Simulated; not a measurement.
# Sb2Te4Sn, r2SCAN: a self-consistent calculation at fixed positions

Program: an electronic-structure code (development build), plane waves with its own PAW datasets. The cell is a known structure type with other elements put in, at an estimated volume, with no exact symmetry. It was generated, and needn't be a real material.

## Input

Lengths are in Å, energies in eV and positions fractional. Keys for the starting density, mixing and convergence are left out.

```yaml
crystal:
  lattice:
    - [4.24764997, 0.14445538, 0.03943289]
    - [-1.99872271, 3.76925815, -0.04459226]
    - [-1.95495158, 1.11562958, 14.04533275]
  atoms:
    - { symbol: Sb, position: [0.465773, 0.662261, 0.290645] }
    - { symbol: Sb, position: [0.581051, 0.417924, 0.70588] }
    - { symbol: Te, position: [0.131411, 0.839534, 0.448832] }
    - { symbol: Te, position: [0.789499, 0.124327, 0.562249] }
    - { symbol: Sn, position: [0.02681, 0.013217, 0.00074] }
    - { symbol: Te, position: [0.264513, 0.667089, 0.852167] }
    - { symbol: Te, position: [0.742207, 0.283727, 0.140437] }
kpoints:
  mp_grid: { grid: [5, 5, 2], shift: [0.0, 0.0, 0.5] }
magnetization:
  spin_polarized: false
scf:
  occupations: { method: fermi_dirac }
  lower_state_search: "off"
hamiltonian:
  pseudopotentials: { kind: paw }
  xc: r2scan
basis:
  ecutwfc: 500
```

## Result

- Free energy: -47015.4344 eV per cell, -6716.4906 eV per atom (its zero depends on the PAW datasets)
- Energy extrapolated to zero smearing: -47015.3965 eV per cell
- Valence electrons: 108
- k-points at the start of the run: 25
- Spin: not polarised

Electrons near each atom are the smooth valence density's integral over a sphere (radii in Å: Sb 1.40, Te 1.40, Sn 1.40). The spheres may overlap, only waves up to 11 Å⁻¹ are summed, and the values aren't ionic charges.

| Atom | Electrons |
|---|---|
| Sb 1 | 12.84 |
| Sb 2 | 12.88 |
| Te 3 | 14.04 |
| Te 4 | 14.07 |
| Sn 5 | 12.02 |
| Te 6 | 14.02 |
| Te 7 | 14.03 |

Long-wave Fourier components of the smooth valence density, as the integral over the cell of the density times exp(-iG·r), in electrons:

| h k l | d, Å | Re | Im |
|---|---|---|---|
| 0 0 1 | 14.070 | -4.01 | 1.31 |
| 0 0 2 | 7.035 | 4.12 | -2.40 |
| 0 0 3 | 4.690 | -7.22 | 0.04 |
| 0 1 0 | 3.824 | 1.01 | 3.27 |
| 1 0 0 | 3.808 | -1.03 | 3.85 |
| 0 1 1 | 3.764 | -1.04 | -9.35 |
| 1 0 -1 | 3.752 | 0.09 | -3.49 |
| 0 1 -1 | 3.620 | -7.38 | 0.49 |
| 1 0 1 | 3.604 | 7.39 | -4.74 |
| 1 -1 -1 | 3.590 | -0.75 | 0.84 |
| 1 -1 0 | 3.572 | -9.58 | 2.37 |
| 0 0 4 | 3.518 | 2.85 | -1.91 |
| 0 1 2 | 3.473 | -3.60 | -5.52 |
| 1 0 -2 | 3.467 | -3.23 | -3.58 |

This state isn't known to be the ground state.
